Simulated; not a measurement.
# InAg2Tb, PBE: a self-consistent calculation at fixed positions

Program: an electronic-structure code (development build), plane waves with its own PAW datasets. The cell is strained, with displaced atoms. It was generated, and needn't be a real material.

## Input

Lengths are in Å, energies in eV and positions fractional. Keys for the starting density, mixing and convergence are left out.

```yaml
crystal:
  lattice:
    - [-0.045122, 3.444658, 3.646923]
    - [3.410446, 0.02791, 3.57389]
    - [3.275181, 3.236362, 0.163174]
  atoms:
    - { symbol: In, position: [0.011317, 0.999705, 0.982476] }
    - { symbol: Ag, position: [0.248557, 0.251854, 0.23865] }
    - { symbol: Ag, position: [0.746332, 0.766559, 0.740841] }
    - { symbol: Tb, position: [0.500359, 0.494251, 0.500901] }
kpoints:
  mp_grid: { grid: [5, 5, 5], shift: [0.5, 0.0, 0.5] }
magnetization:
  spin_polarized: true
scf:
  occupations: { method: fermi_dirac }
hamiltonian:
  pseudopotentials: { kind: paw }
  xc: pbe
basis:
  ecutwfc: 420
```

## Result

- Free energy: -30723.7173 eV per cell, -7680.9293 eV per atom (its zero depends on the PAW datasets)
- Energy extrapolated to zero smearing: -30723.6126 eV per cell
- Valence electrons: 70
- k-points at the start of the run: 63
- Spin: collinear
- Total spin moment of the cell: about 5.9 μB

Electrons near each atom are the smooth valence density's integral over a sphere (radii in Å: In 1.40, Ag 1.40, Tb 1.40). The spheres may overlap, only waves up to 11 Å⁻¹ are summed, and the values aren't ionic charges. The spin moments are the program's own, from other spheres that don't overlap.

| Atom | Electrons | Spin moment, μB |
|---|---|---|
| In 1 | 11.58 | -0.01 |
| Ag 2 | 18.22 | 0.00 |
| Ag 3 | 18.21 | 0.00 |
| Tb 4 | 16.87 | 5.83 |

Long-wave Fourier components of the smooth valence density, as its integral over the cell times exp(-iG·r), in electrons:

| h k l | d, Å | Re | Im |
|---|---|---|---|
| 1 0 0 | 4.056 | -4.81 | -0.64 |
| 1 1 1 | 3.975 | -5.91 | -0.04 |
| 0 1 0 | 3.943 | -3.14 | -0.56 |
| 0 0 1 | 3.734 | -4.25 | 1.08 |
| 1 1 0 | 3.521 | -6.46 | 1.02 |
| 0 1 1 | 3.361 | -6.46 | 1.13 |
| 1 0 1 | 3.317 | -6.34 | -1.96 |
| 2 1 1 | 2.503 | 37.7 | 0.90 |
| 1 2 1 | 2.467 | 37.0 | 0.14 |
| 1 -1 0 | 2.429 | 36.5 | 0.74 |
| 1 0 -1 | 2.397 | 35.9 | -2.05 |
| 0 1 -1 | 2.334 | 34.8 | -2.70 |
| 1 1 2 | 2.298 | 34.3 | 2.77 |
| 2 2 1 | 2.151 | -1.60 | -0.70 |

This state isn't known to be the ground state. An open f shell has many self-consistent states, and a run often ends in a higher one.
